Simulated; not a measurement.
# F5CrCs2, PBE: a self-consistent calculation at fixed positions

Program: an electronic-structure code (development build), plane waves with its own PAW datasets. The cell is a crystal's, with a point defect. It was generated, and needn't be a real material.

## Input

Lengths are in Å, energies in eV and positions fractional. Keys for the starting density, mixing and convergence are left out.

```yaml
crystal:
  lattice:
    - [-0.127528, 4.213558, 4.511165]
    - [4.132713, -0.036576, 4.420213]
    - [4.383023, 4.372916, -0.286886]
  atoms:
    - { symbol: F, position: [0.788418, 0.177587, 0.203318] }
    - { symbol: F, position: [0.19888, 0.756903, 0.229673] }
    - { symbol: F, position: [0.210929, 0.751383, 0.83905] }
    - { symbol: F, position: [0.796748, 0.172544, 0.81955] }
    - { symbol: F, position: [0.185189, 0.199447, 0.81524] }
    - { symbol: Cr, position: [0.033488, 0.976345, 0.029347] }
    - { symbol: Cs, position: [0.243231, 0.224511, 0.256756] }
    - { symbol: Cs, position: [0.761438, 0.788305, 0.749988] }
kpoints:
  mp_grid: { grid: [4, 4, 4], shift: [0.0, 0.0, 0.5] }
magnetization:
  spin_polarized: false
scf:
  occupations: { method: fermi_dirac }
  lower_state_search: "off"
hamiltonian:
  pseudopotentials: { kind: paw }
  xc: pbe
basis:
  ecutwfc: 420
```

## Result

- Free energy: -18765.0459 eV per cell, -2345.6307 eV per atom (its zero depends on the PAW datasets)
- Energy extrapolated to zero smearing: -18764.8691 eV per cell
- Valence electrons: 67
- k-points at the start of the run: 32
- Spin: not polarised

Electrons near each atom are the smooth valence density's integral over a sphere (radii in Å: F 0.96, Cr 1.40, Cs 1.40). The spheres may overlap, only waves up to 11 Å⁻¹ are summed, and the values aren't ionic charges.

| Atom | Electrons |
|---|---|
| F 1 | 6.81 |
| F 2 | 6.86 |
| F 3 | 6.75 |
| F 4 | 6.72 |
| F 5 | 6.75 |
| Cr 6 | 16.53 |
| Cs 7 | 6.70 |
| Cs 8 | 6.71 |

Long-wave Fourier components of the smooth valence density, as the integral over the cell of the density times exp(-iG·r), in electrons:

| h k l | d, Å | Re | Im |
|---|---|---|---|
| 0 0 1 | 5.352 | 23.1 | 2.84 |
| 1 0 0 | 5.101 | 21.8 | -8.36 |
| 0 1 0 | 4.967 | 22.0 | -3.27 |
| 1 1 1 | 4.922 | 19.9 | -7.85 |
| 1 1 0 | 4.593 | 21.1 | 1.51 |
| 0 1 1 | 4.309 | 9.99 | -0.42 |
| 1 0 1 | 4.307 | 8.24 | -4.01 |
| 1 0 -1 | 3.283 | 15.4 | -3.68 |
| 0 1 -1 | 3.210 | 13.0 | -0.39 |
| 1 1 2 | 3.086 | 3.65 | -3.99 |
| 2 1 1 | 3.078 | 12.2 | -8.15 |
| 1 2 1 | 3.019 | 12.4 | -4.24 |
| 1 -1 0 | 3.008 | 1.56 | 1.46 |
| 1 1 -1 | 2.847 | 12.1 | 5.89 |

This state isn't known to be the ground state. Spin polarisation was switched off, and a magnetic state may lie much lower.
